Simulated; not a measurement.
# Fe2N4C2, r2SCAN +U: a self-consistent calculation at fixed positions

Program: an electronic-structure code (development build), plane waves with its own PAW datasets. The cell is a slab in vacuum. It was generated, and needn't be a real material.

## Input

Lengths are in Å, energies in eV and positions fractional. Keys for the starting density, mixing and convergence are left out.

```yaml
crystal:
  lattice:
    - [3.368527, 0.0, 0.0]
    - [-1.39404, -10.153212, 0.0]
    - [0.0, 0.0, 18.98405818]
  atoms:
    - { symbol: Fe, position: [0.068933, 0.488989, 0.4477441], spin: 4.0 }
    - { symbol: Fe, position: [0.294698, 0.943061, 0.52021919], spin: 4.0 }
    - { symbol: "N", position: [0.994711, 0.319277, 0.52884077] }
    - { symbol: "N", position: [0.726087, 0.801815, 0.5522559] }
    - { symbol: "N", position: [0.86138, 0.084168, 0.48965135] }
    - { symbol: "N", position: [0.607066, 0.570412, 0.51343528] }
    - { symbol: C, position: [0.919342, 0.196695, 0.50984039] }
    - { symbol: C, position: [0.659817, 0.682578, 0.53421425] }
kpoints:
  mp_grid: { grid: [5, 2, 1], shift: [0.0, 0.0, 0.0] }
magnetization:
  spin_polarized: true
scf:
  occupations: { method: cold, width: 0.2786 }
hamiltonian:
  pseudopotentials: { kind: paw }
  xc: r2scan
  hubbard:
    projectors: all-electron-ortho-atomic
    sites: [{ species: Fe, l: d, u_eff: 6.67 }]
efield:
  axis: 3
  dipole_correction: true
basis:
  ecutwfc: 500
```

## Result

- Free energy: -11006.4438 eV per cell, -1375.8055 eV per atom (its zero depends on the PAW datasets)
- Energy extrapolated to zero smearing: -11006.4452 eV per cell
- Valence electrons: 60
- k-points at the start of the run: 6
- Spin: collinear
- Total spin moment of the cell: about 8.0 μB

Electrons near each atom are the smooth valence density's integral over a sphere (radii in Å: Fe 1.40, N 1.02, C 1.06). The spheres may overlap, only waves up to 11 Å⁻¹ are summed, and the values aren't ionic charges. The spin moments are the program's own, from other spheres that don't overlap.

| Atom | Electrons | Spin moment, μB |
|---|---|---|
| Fe 1 | 14.69 | 3.64 |
| Fe 2 | 14.72 | 3.62 |
| N 3 | 5.02 | -0.15 |
| N 4 | 5.24 | 0.00 |
| N 5 | 5.34 | -0.05 |
| N 6 | 5.35 | 0.01 |
| C 7 | 5.06 | 0.03 |
| C 8 | 5.17 | 0.01 |

Long-wave Fourier components of the smooth valence density, as the integral over the cell of the density times exp(-iG·r), in electrons:

| h k l | d, Å | Re | Im |
|---|---|---|---|
| 0 0 1 | 18.984 | -57.9 | 0.70 |
| 0 1 0 | 10.153 | -2.00 | 3.94 |
| 0 0 2 | 9.492 | 51.9 | -1.56 |
| 0 1 1 | 8.953 | -1.27 | 2.11 |
| 0 1 -1 | 8.953 | 3.85 | -9.44 |
| 0 1 2 | 6.934 | 5.38 | -7.76 |
| 0 1 -2 | 6.934 | -4.08 | 13.6 |
| 0 0 3 | 6.328 | -43.1 | 2.67 |
| 0 1 3 | 5.370 | -9.63 | 12.2 |
| 0 1 -3 | 5.370 | 2.82 | -16.0 |
| 0 2 0 | 5.077 | 18.0 | 5.50 |
| 0 2 1 | 4.904 | -18.8 | -10.4 |
| 0 2 -1 | 4.904 | -15.9 | 0.04 |
| 0 0 4 | 4.746 | 32.9 | -3.97 |

This state isn't known to be the ground state.
